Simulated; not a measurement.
# La2Au2Ge2, r2SCAN: a self-consistent calculation at fixed positions

Program: an electronic-structure code (development build), plane waves with its own PAW datasets. The cell is strained, with displaced atoms. It was generated, and needn't be a real material.

## Input

Lengths are in Å, energies in eV and positions fractional. Keys for the starting density, mixing and convergence are left out.

```yaml
crystal:
  lattice:
    - [4.440552, 0.081679, 0.087621]
    - [-2.149539, 3.622447, -0.072331]
    - [0.160249, -0.060229, 8.22298]
  atoms:
    - { symbol: La, position: [0.957547, 0.95768, 0.002766] }
    - { symbol: La, position: [0.010754, 0.035934, 0.495051] }
    - { symbol: Au, position: [0.29801, 0.677752, 0.187021] }
    - { symbol: Au, position: [0.7007, 0.26257, 0.747353] }
    - { symbol: Ge, position: [0.315297, 0.634812, 0.786308] }
    - { symbol: Ge, position: [0.616476, 0.328711, 0.274397] }
kpoints:
  mp_grid: { grid: [5, 5, 3], shift: [0.0, 0.0, 0.5] }
magnetization:
  spin_polarized: false
scf:
  occupations: { method: gaussian, width: 0.056 }
  lower_state_search: "off"
hamiltonian:
  pseudopotentials: { kind: paw }
  xc: r2scan
basis:
  ecutwfc: 500
```

## Result

- Free energy: -47466.5099 eV per cell, -7911.0850 eV per atom (its zero depends on the PAW datasets)
- Energy extrapolated to zero smearing: -47466.5090 eV per cell
- Valence electrons: 88
- k-points at the start of the run: 38
- Spin: not polarised

Electrons near each atom are the smooth valence density's integral over a sphere (radii in Å: La 1.40, Au 1.40, Ge 1.40). The spheres may overlap, only waves up to 11 Å⁻¹ are summed, and the values aren't ionic charges.

| Atom | Electrons |
|---|---|
| La 1 | 8.33 |
| La 2 | 8.20 |
| Au 3 | 18.14 |
| Au 4 | 18.16 |
| Ge 5 | 13.36 |
| Ge 6 | 13.21 |

Long-wave Fourier components of the smooth valence density, as the integral over the cell of the density times exp(-iG·r), in electrons:

| h k l | d, Å | Re | Im |
|---|---|---|---|
| 0 0 1 | 8.217 | 7.55 | 0.70 |
| 0 0 2 | 4.109 | -33.5 | -2.26 |
| 1 0 0 | 3.860 | -9.92 | -1.65 |
| 1 -1 0 | 3.731 | -19.0 | 4.38 |
| 0 1 0 | 3.661 | -8.95 | -2.56 |
| 1 0 1 | 3.529 | -9.19 | -3.74 |
| 1 0 -1 | 3.459 | 6.47 | -9.76 |
| 1 -1 1 | 3.452 | -10.2 | 1.17 |
| 0 1 -1 | 3.365 | -9.89 | 8.09 |
| 1 -1 -1 | 3.345 | 2.20 | 11.8 |
| 0 1 1 | 3.324 | 3.89 | 12.3 |
| 1 0 2 | 2.850 | 17.6 | -1.93 |
| 1 -1 2 | 2.821 | 32.9 | 4.20 |
| 1 0 -2 | 2.777 | 27.3 | 0.61 |

This state isn't known to be the ground state.
